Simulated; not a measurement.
# Ce2Hg4, r2SCAN +U: a self-consistent calculation at fixed positions

Program: an electronic-structure code (development build), plane waves with its own PAW datasets. The cell is strained, with displaced atoms. It was generated, and needn't be a real material.

## Input

Lengths are in Å, energies in eV and positions fractional. Keys for the starting density, mixing and convergence are left out.

```yaml
crystal:
  lattice:
    - [4.947336, -0.005971, -0.000707]
    - [-2.478839, 4.257931, -0.022768]
    - [-0.001013, -0.038249, 7.039223]
  atoms:
    - { symbol: Ce, position: [0.958233, 0.952623, 0.004061] }
    - { symbol: Ce, position: [0.026406, 0.014413, 0.488859] }
    - { symbol: Hg, position: [0.35634, 0.657897, 0.219968] }
    - { symbol: Hg, position: [0.292889, 0.622077, 0.777753] }
    - { symbol: Hg, position: [0.633678, 0.382381, 0.206719] }
    - { symbol: Hg, position: [0.661726, 0.31539, 0.784414] }
kpoints:
  mp_grid: { grid: [4, 4, 3], shift: [0.0, 0.0, 0.5] }
magnetization:
  spin_polarized: false
scf:
  occupations: { method: fermi_dirac, width: 0.0264 }
  lower_state_search: "off"
hamiltonian:
  pseudopotentials: { kind: paw }
  xc: r2scan
  hubbard:
    projectors: all-electron-ortho-atomic
    sites: [{ species: Ce, l: f, u_eff: 2.18 }]
basis:
  ecutwfc: 500
```

## Result

- Free energy: -68489.2786 eV per cell, -11414.8798 eV per atom (its zero depends on the PAW datasets)
- Energy extrapolated to zero smearing: -68489.2644 eV per cell
- Valence electrons: 104
- k-points at the start of the run: 26
- Spin: not polarised

Electrons near each atom are the smooth valence density's integral over a sphere (radii in Å: Ce 1.40, Hg 1.40). The spheres may overlap, only waves up to 11 Å⁻¹ are summed, and the values aren't ionic charges.

| Atom | Electrons |
|---|---|
| Ce 1 | 9.38 |
| Ce 2 | 9.24 |
| Hg 3 | 18.90 |
| Hg 4 | 18.75 |
| Hg 5 | 18.94 |
| Hg 6 | 18.76 |

Eigenvalues of the Hubbard occupation matrices (for one spin):

- Ce 1 4f: 0.01 0.02 0.03 0.03 0.03 0.04 0.36
- Ce 2 4f: 0.01 0.01 0.01 0.01 0.01 0.02 0.48

Long-wave Fourier components of the smooth valence density, as the integral over the cell of the density times exp(-iG·r), in electrons:

| h k l | d, Å | Re | Im |
|---|---|---|---|
| 0 0 1 | 7.039 | 15.4 | -0.64 |
| 1 -1 0 | 4.282 | -7.29 | -0.73 |
| 1 0 0 | 4.272 | -18.6 | -1.74 |
| 0 1 0 | 4.255 | -23.7 | 0.53 |
| 1 -1 1 | 3.666 | -5.21 | -12.2 |
| 1 0 -1 | 3.662 | -7.56 | -2.68 |
| 0 1 -1 | 3.659 | -13.2 | -0.68 |
| 1 -1 -1 | 3.650 | -2.35 | 9.31 |
| 1 0 1 | 3.643 | -5.68 | 9.75 |
| 0 1 1 | 3.624 | -1.96 | 2.41 |
| 0 0 2 | 3.519 | -39.9 | -1.26 |
| 0 1 -2 | 2.727 | 30.8 | -1.80 |
| 1 -1 2 | 2.726 | 20.5 | -4.51 |
| 1 0 -2 | 2.724 | 27.7 | -0.38 |

This state isn't known to be the ground state. Spin polarisation was switched off, and a magnetic state may lie much lower.
